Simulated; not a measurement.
# F12Ti2Rb4K2, PBE: a self-consistent calculation at fixed positions

Program: an electronic-structure code (development build), plane waves with its own PAW datasets. The cell is a slab in vacuum. It was generated, and needn't be a real material.

## Input

Lengths are in Å, energies in eV and positions fractional. Keys for the starting density, mixing and convergence are left out.

```yaml
crystal:
  lattice:
    - [6.353925, 0.0, 0.0]
    - [0.089717, 6.342042, 0.0]
    - [0.0, 0.0, 16.474653]
  atoms:
    - { symbol: F, position: [0.33147, 0.67234, 0.057295] }
    - { symbol: F, position: [0.836098, 0.200052, 0.316076] }
    - { symbol: F, position: [0.334398, 0.118344, 0.05459] }
    - { symbol: F, position: [0.832322, 0.637915, 0.316642] }
    - { symbol: F, position: [0.894894, 0.121029, 0.056428] }
    - { symbol: F, position: [0.404152, 0.639752, 0.319083] }
    - { symbol: F, position: [0.896124, 0.686323, 0.055897] }
    - { symbol: F, position: [0.410447, 0.191397, 0.315922] }
    - { symbol: F, position: [0.116207, 0.89962, 0.174358] }
    - { symbol: F, position: [0.620665, 0.414197, 0.433322] }
    - { symbol: F, position: [0.609004, 0.403322, 0.205833] }
    - { symbol: F, position: [0.131091, 0.915457, 0.459843] }
    - { symbol: Ti, position: [0.113699, 0.883688, 0.056961] }
    - { symbol: Ti, position: [0.614598, 0.416497, 0.315283] }
    - { symbol: Rb, position: [0.613367, 0.904362, 0.188305] }
    - { symbol: Rb, position: [0.135337, 0.419265, 0.445657] }
    - { symbol: Rb, position: [0.118935, 0.400451, 0.187183] }
    - { symbol: Rb, position: [0.620117, 0.924101, 0.442578] }
    - { symbol: K, position: [0.605564, 0.389505, 0.056963] }
    - { symbol: K, position: [0.124065, 0.919628, 0.319013] }
kpoints:
  mp_grid: { grid: [3, 3, 1], shift: [0.5, 0.0, 0.0] }
magnetization:
  spin_polarized: false
scf:
  occupations: { method: fermi_dirac }
  lower_state_search: "off"
hamiltonian:
  pseudopotentials: { kind: paw }
  xc: pbe
basis:
  ecutwfc: 420
```

## Result

- Free energy: -30869.5610 eV per cell, -1543.4780 eV per atom (its zero depends on the PAW datasets)
- Energy extrapolated to zero smearing: -30869.3063 eV per cell
- Valence electrons: 162
- k-points at the start of the run: 5
- Spin: not polarised

Electrons near each atom are the smooth valence density's integral over a sphere (radii in Å: F 0.96, Ti 1.40, Rb 1.40, K 1.40). The spheres may overlap, only waves up to 11 Å⁻¹ are summed, and the values aren't ionic charges.

| Atom | Electrons |
|---|---|
| F 1 | 6.72 |
| F 2 | 6.73 |
| F 3 | 6.69 |
| F 4 | 6.72 |
| F 5 | 6.70 |
| F 6 | 6.73 |
| F 7 | 6.72 |
| F 8 | 6.73 |
| F 9 | 6.72 |
| F 10 | 6.71 |
| F 11 | 6.77 |
| F 12 | 6.66 |
| Ti 13 | 11.53 |
| Ti 14 | 12.12 |
| Rb 15 | 7.45 |
| Rb 16 | 7.43 |
| Rb 17 | 7.45 |
| Rb 18 | 7.44 |
| K 19 | 7.91 |
| K 20 | 7.99 |

Long-wave Fourier components of the smooth valence density, as the integral over the cell of the density times exp(-iG·r), in electrons:

| h k l | d, Å | Re | Im |
|---|---|---|---|
| 0 0 1 | 16.475 | 7.94 | -100 |
| 0 0 2 | 8.237 | 6.07 | 2.76 |
| 1 0 0 | 6.353 | -2.07 | -1.19 |
| 0 1 0 | 6.342 | -0.13 | 0.87 |
| 1 0 1 | 5.928 | 12.9 | -1.15 |
| 1 0 -1 | 5.928 | 5.33 | -13.0 |
| 0 1 1 | 5.919 | 5.83 | 11.3 |
| 0 1 -1 | 5.919 | 11.0 | 1.54 |
| 0 0 3 | 5.492 | 25.2 | -37.2 |
| 1 0 2 | 5.031 | 1.10 | -22.0 |
| 1 0 -2 | 5.031 | 20.4 | 0.83 |
| 0 1 2 | 5.025 | 18.8 | -3.09 |
| 0 1 -2 | 5.025 | 3.60 | 18.4 |
| 1 1 0 | 4.521 | 34.8 | -2.62 |

This state isn't known to be the ground state.
